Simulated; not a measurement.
# Ge3Yb3Ag3, PBE: a self-consistent calculation at fixed positions

Program: an electronic-structure code (development build), plane waves with its own PAW datasets. The cell is disordered. It was generated, and needn't be a real material.

## Input

Lengths are in Å, energies in eV and positions fractional. Keys for the starting density, mixing and convergence are left out.

```yaml
crystal:
  lattice:
    - [5.371682, -0.154965, -0.539474]
    - [-0.200342, 6.796961, 0.487687]
    - [-0.842433, -0.786316, 5.531809]
  atoms:
    - { symbol: Ge, position: [0.769935, 0.632991, 0.847238] }
    - { symbol: Yb, position: [0.374939, 0.256533, 0.558426] }
    - { symbol: Yb, position: [0.513518, 0.820718, 0.472755] }
    - { symbol: Yb, position: [0.969079, 0.559375, 0.367454] }
    - { symbol: Ge, position: [0.037467, 0.93922, 0.606483] }
    - { symbol: Ge, position: [0.908099, 0.313004, 0.771942] }
    - { symbol: Ag, position: [0.213688, 0.791574, 0.989574] }
    - { symbol: Ag, position: [0.811369, 0.125675, 0.253234] }
    - { symbol: Ag, position: [0.455332, 0.457076, 0.051252] }
kpoints:
  mp_grid: { grid: [4, 3, 4], shift: [0.5, 0.0, 0.5] }
magnetization:
  spin_polarized: false
scf:
  occupations: { method: fermi_dirac }
  lower_state_search: "off"
hamiltonian:
  pseudopotentials: { kind: paw }
  xc: pbe
basis:
  ecutwfc: 420
```

## Result

- Free energy: -77040.7458 eV per cell, -8560.0829 eV per atom (its zero depends on the PAW datasets)
- Energy extrapolated to zero smearing: -77040.5844 eV per cell
- Valence electrons: 171
- k-points at the start of the run: 24
- Spin: not polarised

Electrons near each atom are the smooth valence density's integral over a sphere (radii in Å: Ge 1.40, Yb 1.40, Ag 1.40). The spheres may overlap, only waves up to 11 Å⁻¹ are summed, and the values aren't ionic charges.

| Atom | Electrons |
|---|---|
| Ge 1 | 13.15 |
| Yb 2 | 22.13 |
| Yb 3 | 22.22 |
| Yb 4 | 22.16 |
| Ge 5 | 13.15 |
| Ge 6 | 12.93 |
| Ag 7 | 18.20 |
| Ag 8 | 18.06 |
| Ag 9 | 18.14 |

Long-wave Fourier components of the smooth valence density, as its integral over the cell times exp(-iG·r), in electrons:

| h k l | d, Å | Re | Im |
|---|---|---|---|
| 0 1 0 | 6.780 | -13.5 | 8.16 |
| 0 0 1 | 5.464 | -23.1 | -2.45 |
| 1 0 0 | 5.222 | 2.74 | 1.68 |
| 0 1 -1 | 4.437 | -22.1 | 5.56 |
| 1 0 -1 | 4.351 | -6.29 | -2.13 |
| 1 -1 0 | 4.314 | -5.75 | -7.25 |
| 0 1 1 | 4.092 | -15.7 | 8.82 |
| 1 1 0 | 3.980 | 4.32 | -1.78 |
| 1 -1 -1 | 3.667 | -17.1 | -24.4 |
| 1 1 -1 | 3.656 | 27.6 | 5.64 |
| 0 2 0 | 3.390 | -16.8 | 7.54 |
| 1 0 1 | 3.381 | 8.80 | -0.03 |
| 1 -1 1 | 3.161 | 17.7 | 14.5 |
| 0 2 -1 | 2.994 | 30.4 | 16.7 |

This state isn't known to be the ground state.
